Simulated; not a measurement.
# Lu2Eu2P2Se8, r2SCAN: a self-consistent calculation at fixed positions

Program: an electronic-structure code (development build), plane waves with its own PAW datasets. The cell is a known structure type with other elements put in, at an estimated volume. It was generated, and needn't be a real material.

## Input

Lengths are in Å, energies in eV and positions fractional. Keys for the starting density, mixing and convergence are left out.

```yaml
crystal:
  lattice:
    - [-10.762025, 0.0, 0.0]
    - [0.0, -5.307527, 3.308554]
    - [0.0, 5.307527, 3.308554]
  atoms:
    - { symbol: Lu, position: [0.5, 0.608, 0.608] }
    - { symbol: Lu, position: [0.0, 0.608, 0.608] }
    - { symbol: Eu, position: [0.5, 0.1139, 0.1139] }
    - { symbol: Eu, position: [0.0, 0.1139, 0.1139] }
    - { symbol: P, position: [0.25, 0.4124, 0.8548] }
    - { symbol: P, position: [0.75, 0.8548, 0.4124] }
    - { symbol: Se, position: [0.75, 0.9205, 0.7949] }
    - { symbol: Se, position: [0.25, 0.7949, 0.9205] }
    - { symbol: Se, position: [0.25, 0.4136, 0.2176] }
    - { symbol: Se, position: [0.75, 0.2176, 0.4136] }
    - { symbol: Se, position: [0.5797, 0.6631, 0.2139] }
    - { symbol: Se, position: [0.4203, 0.2139, 0.6631] }
    - { symbol: Se, position: [0.9203, 0.6631, 0.2139] }
    - { symbol: Se, position: [0.0797, 0.2139, 0.6631] }
kpoints:
  mp_grid: { grid: [2, 3, 3], shift: [0.5, 0.0, 0.0] }
magnetization:
  spin_polarized: false
scf:
  occupations: { method: gaussian, width: 0.0602 }
  lower_state_search: standard
hamiltonian:
  pseudopotentials: { kind: paw }
  xc: r2scan
basis:
  ecutwfc: 500
```

## Result

- Free energy: -92387.4966 eV per cell, -6599.1069 eV per atom (its zero depends on the PAW datasets)
- Energy extrapolated to zero smearing: -92387.4798 eV per cell
- Valence electrons: 222
- k-points at the start of the run: 9 (the crystal's symmetry wasn't imposed)
- Spin: not polarised

Electrons near each atom are the smooth valence density's integral over a sphere (radii in Å: Lu 1.40, Eu 1.40, P 1.39, Se 1.40). The spheres may overlap, only waves up to 11 Å⁻¹ are summed, and the values aren't ionic charges.

| Atom | Electrons |
|---|---|
| Lu 1 | 22.79 |
| Lu 2 | 22.79 |
| Eu 3 | 14.75 |
| Eu 4 | 14.75 |
| P 5 | 4.91 |
| P 6 | 4.91 |
| Se 7 | 15.11 |
| Se 8 | 15.11 |
| Se 9 | 15.10 |
| Se 10 | 15.10 |
| Se 11 | 15.18 |
| Se 12 | 15.18 |
| Se 13 | 15.18 |
| Se 14 | 15.18 |

Long-wave Fourier components of the smooth valence density, as its integral over the cell times exp(-iG·r), in electrons:

| h k l | d, Å | Re | Im |
|---|---|---|---|
| 0 0 1 | 5.615 | -15.1 | 5.82 |
| 0 1 0 | 5.615 | -15.1 | 5.82 |
| 2 0 0 | 5.381 | 37.7 | 0.01 |
| 0 1 -1 | 5.308 | 39.7 | 0.00 |
| 1 0 1 | 4.979 | 15.4 | -17.7 |
| 1 0 -1 | 4.979 | -15.4 | -17.7 |
| 1 1 0 | 4.979 | -15.4 | 17.7 |
| 1 -1 0 | 4.979 | 15.4 | 17.7 |
| 1 1 -1 | 4.760 | 4.08 | 0.00 |
| 1 -1 1 | 4.760 | -4.08 | 0.00 |
| 2 0 1 | 3.885 | -22.4 | 7.52 |
| 2 0 -1 | 3.885 | -22.3 | -7.49 |
| 2 1 0 | 3.885 | -22.4 | 7.52 |
| 2 -1 0 | 3.885 | -22.3 | -7.49 |

This state isn't known to be the ground state.
